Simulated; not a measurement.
# Ho2O2Cl2, a composed functional: a self-consistent calculation at fixed positions

Program: an electronic-structure code (development build), plane waves with its own PAW datasets. The cell matches entry 9009168 of the Crystallography Open Database, at 1.022 times its volume per atom.

## Input

Lengths are in Å, energies in eV and positions fractional. Keys for the starting density, mixing and convergence are left out.

```yaml
crystal:
  lattice:
    - [3.920664, 0.0, 0.0]
    - [0.0, 3.920664, 0.0]
    - [0.0, 0.0, 6.648914]
  atoms:
    - { symbol: Ho, position: [0.0, 0.5, 0.17], spin: 4.0 }
    - { symbol: Ho, position: [0.5, 0.0, 0.83], spin: -4.0 }
    - { symbol: O, position: [0.0, 0.0, 0.0], spin: 0.0 }
    - { symbol: O, position: [0.5, 0.5, 0.0], spin: 0.0 }
    - { symbol: Cl, position: [0.0, 0.5, 0.63], spin: 0.0 }
    - { symbol: Cl, position: [0.5, 0.0, 0.37], spin: 0.0 }
kpoints:
  mp_grid: { grid: [5, 5, 3], shift: [0, 0, 0] }
magnetization:
  spin_polarized: true
scf:
  occupations: { method: fermi_dirac, width: 0.0954 }
hamiltonian:
  pseudopotentials: { kind: paw }
  xc:
    exchange: hjs_pbesol
    correlation: pbesol
    exx: { coeff: 0.299, omega: 0.188 }
basis:
  ecutwfc: 420
```

## Result

- Free energy: -25763.9452 eV per cell, -4293.9909 eV per atom (its zero depends on the PAW datasets)
- Energy extrapolated to zero smearing: -25763.9452 eV per cell
- Valence electrons: 68
- k-points at the start of the run: 12
- Spin: collinear
- Total spin moment of the cell: about 0.0 μB

Electrons near each atom are the smooth valence density's integral over a sphere (radii in Å: Ho 1.40, O 0.95, Cl 1.28). The spheres may overlap, only waves up to 11 Å⁻¹ are summed, and the values aren't ionic charges. The spin moments are the program's own, from other spheres that don't overlap.

| Atom | Electrons | Spin moment, μB |
|---|---|---|
| Ho 1 | 18.77 | 3.96 |
| Ho 2 | 18.77 | -3.96 |
| O 3 | 5.78 | 0.00 |
| O 4 | 5.78 | 0.00 |
| Cl 5 | 6.28 | 0.00 |
| Cl 6 | 6.28 | 0.00 |

Long-wave Fourier components of the smooth valence density, as its integral over the cell times exp(-iG·r), in electrons:

| h k l | d, Å | Re | Im |
|---|---|---|---|
| 0 0 1 | 6.649 | 21.1 | 0.00 |
| 0 1 1 | 3.377 | 0.00 | 19.2 |
| 0 1 -1 | 3.377 | 0.00 | -19.2 |
| 1 0 1 | 3.377 | 0.00 | -19.2 |
| 1 0 -1 | 3.377 | 0.00 | 19.2 |
| 0 0 2 | 3.325 | -5.96 | 0.00 |
| 1 1 0 | 2.772 | -22.9 | 0.00 |
| 1 -1 0 | 2.772 | -22.9 | 0.00 |
| 1 1 1 | 2.559 | 0.41 | 0.00 |
| 1 1 -1 | 2.559 | 0.41 | 0.00 |
| 1 -1 1 | 2.559 | 0.41 | 0.00 |
| 1 -1 -1 | 2.559 | 0.41 | 0.00 |
| 0 1 2 | 2.536 | 0.00 | 25.3 |
| 0 1 -2 | 2.536 | 0.00 | -25.3 |

This state isn't known to be the ground state. An open f shell has many self-consistent states, and a run often ends in a higher one.
